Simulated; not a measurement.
# NaScTe2, a composed functional: a self-consistent calculation at fixed positions

Program: an electronic-structure code (development build), plane waves with its own PAW datasets. The cell is strained, with displaced atoms. It was generated, and needn't be a real material.

## Input

Lengths are in Å, energies in eV and positions fractional. Keys for the starting density, mixing and convergence are left out.

```yaml
crystal:
  lattice:
    - [4.234815, 0.096847, 0.043997]
    - [-2.033535, 3.681927, 0.014391]
    - [-2.011167, 1.269788, 7.63827]
  atoms:
    - { symbol: Na, position: [0.966108, 0.943392, 0.036956] }
    - { symbol: Sc, position: [0.397986, 0.391783, 0.532087] }
    - { symbol: Te, position: [0.221475, 0.845262, 0.729916] }
    - { symbol: Te, position: [0.756633, 0.225371, 0.277171] }
kpoints:
  mp_grid: { grid: [5, 5, 3], shift: [0.0, 0.5, 0.5] }
magnetization:
  spin_polarized: false
scf:
  occupations: { method: fermi_dirac }
  lower_state_search: "off"
hamiltonian:
  pseudopotentials: { kind: paw }
  xc:
    exchange: { pbe: { weight: 1.0, kappa: 0.479, mu: 0.1923 } }
    correlation: pbe
basis:
  ecutwfc: 420
```

## Result

- Free energy: -17501.5636 eV per cell, -4375.3909 eV per atom (its zero depends on the PAW datasets)
- Energy extrapolated to zero smearing: -17501.5629 eV per cell
- Valence electrons: 52
- k-points at the start of the run: 38
- Spin: not polarised

Electrons near each atom are the smooth valence density's integral over a sphere (radii in Å: Na 1.40, Sc 1.40, Te 1.40). The spheres may overlap, only waves up to 11 Å⁻¹ are summed, and the values aren't ionic charges.

| Atom | Electrons |
|---|---|
| Na 1 | 8.26 |
| Sc 2 | 9.64 |
| Te 3 | 14.35 |
| Te 4 | 14.17 |

Long-wave Fourier components of the smooth valence density, as its integral over the cell times exp(-iG·r), in electrons:

| h k l | d, Å | Re | Im |
|---|---|---|---|
| 0 0 1 | 7.646 | -5.78 | 0.06 |
| 0 0 2 | 3.823 | -8.36 | -5.20 |
| 1 0 0 | 3.720 | 3.59 | -2.76 |
| 0 1 0 | 3.668 | 9.01 | -3.91 |
| 0 1 1 | 3.564 | -7.10 | 9.36 |
| 1 -1 -1 | 3.562 | -6.89 | -2.72 |
| 1 0 -1 | 3.538 | -10.4 | 6.47 |
| 1 -1 0 | 3.452 | -3.96 | -6.66 |
| 1 0 1 | 3.180 | 31.9 | 3.59 |
| 0 1 -1 | 3.098 | 25.9 | 5.33 |
| 1 -1 -2 | 3.044 | 30.0 | 10.6 |
| 0 1 2 | 2.920 | -0.83 | -2.14 |
| 1 0 -2 | 2.867 | 5.43 | -0.79 |
| 1 -1 1 | 2.848 | 10.5 | 1.88 |

This state isn't known to be the ground state.
